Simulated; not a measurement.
# Ge8Li4Ca4, PBE: a self-consistent calculation at fixed positions

Program: an electronic-structure code (development build), plane waves with its own PAW datasets. The cell is strained, with displaced atoms. It was generated, and needn't be a real material.

## Input

Lengths are in Å, energies in eV and positions fractional. Keys for the starting density, mixing and convergence are left out.

```yaml
crystal:
  lattice:
    - [8.60866, -0.180354, -0.261746]
    - [-0.08783, 4.058091, -0.010175]
    - [-0.349319, -0.027883, 10.438423]
  atoms:
    - { symbol: Ge, position: [0.653701, 0.230858, 0.678974] }
    - { symbol: Ge, position: [0.848904, 0.755386, 0.168556] }
    - { symbol: Ge, position: [0.169857, 0.242769, 0.817992] }
    - { symbol: Ge, position: [0.329142, 0.757708, 0.328542] }
    - { symbol: Li, position: [0.983259, 0.240582, 0.618052] }
    - { symbol: Li, position: [0.500549, 0.722275, 0.11524] }
    - { symbol: Li, position: [0.487452, 0.260861, 0.86752] }
    - { symbol: Li, position: [0.012975, 0.734281, 0.390539] }
    - { symbol: Ge, position: [0.245404, 0.269787, 0.446664] }
    - { symbol: Ge, position: [0.276477, 0.714033, 0.943693] }
    - { symbol: Ge, position: [0.722358, 0.227655, 0.071308] }
    - { symbol: Ge, position: [0.768736, 0.760784, 0.572558] }
    - { symbol: Ca, position: [0.128699, 0.238941, 0.144259] }
    - { symbol: Ca, position: [0.365375, 0.761376, 0.620341] }
    - { symbol: Ca, position: [0.632863, 0.242704, 0.368203] }
    - { symbol: Ca, position: [0.856413, 0.740877, 0.869311] }
kpoints:
  mp_grid: { grid: [2, 5, 2], shift: [0.0, 0.5, 0.5] }
magnetization:
  spin_polarized: false
scf:
  occupations: { method: fermi_dirac, width: 0.1349 }
  lower_state_search: "off"
hamiltonian:
  pseudopotentials: { kind: paw }
  xc: pbe
basis:
  ecutwfc: 420
```

## Result

- Free energy: -42453.4102 eV per cell, -2653.3381 eV per atom (its zero depends on the PAW datasets)
- Energy extrapolated to zero smearing: -42453.2486 eV per cell
- Valence electrons: 164
- k-points at the start of the run: 10
- Spin: not polarised

Electrons near each atom are the smooth valence density's integral over a sphere (radii in Å: Ge 1.40, Li 1.40, Ca 1.40). The spheres may overlap, only waves up to 11 Å⁻¹ are summed, and the values aren't ionic charges.

| Atom | Electrons |
|---|---|
| Ge 1 | 12.95 |
| Ge 2 | 12.97 |
| Ge 3 | 12.89 |
| Ge 4 | 12.98 |
| Li 5 | 2.67 |
| Li 6 | 2.65 |
| Li 7 | 2.70 |
| Li 8 | 2.61 |
| Ge 9 | 13.01 |
| Ge 10 | 12.91 |
| Ge 11 | 12.94 |
| Ge 12 | 12.95 |
| Ca 13 | 8.41 |
| Ca 14 | 8.43 |
| Ca 15 | 8.38 |
| Ca 16 | 8.40 |

Long-wave Fourier components of the smooth valence density, as its integral over the cell times exp(-iG·r), in electrons:

| h k l | d, Å | Re | Im |
|---|---|---|---|
| 0 0 1 | 10.423 | -1.30 | 0.50 |
| 1 0 0 | 8.589 | -2.55 | -1.36 |
| 1 0 -1 | 6.847 | 15.3 | 4.25 |
| 1 0 1 | 6.430 | 13.1 | 0.54 |
| 0 0 2 | 5.211 | 3.29 | -4.05 |
| 1 0 -2 | 4.588 | -46.1 | -0.07 |
| 1 0 2 | 4.334 | 40.4 | -4.12 |
| 2 0 0 | 4.295 | -58.9 | 2.17 |
| 2 0 -1 | 4.063 | -9.42 | 1.20 |
| 0 1 0 | 4.055 | 1.57 | -0.05 |
| 2 0 1 | 3.884 | 11.2 | -1.72 |
| 0 1 -1 | 3.788 | -10.2 | 1.26 |
| 0 1 1 | 3.770 | 7.07 | 1.11 |
| 1 -1 0 | 3.729 | -0.02 | 2.97 |

This state isn't known to be the ground state.
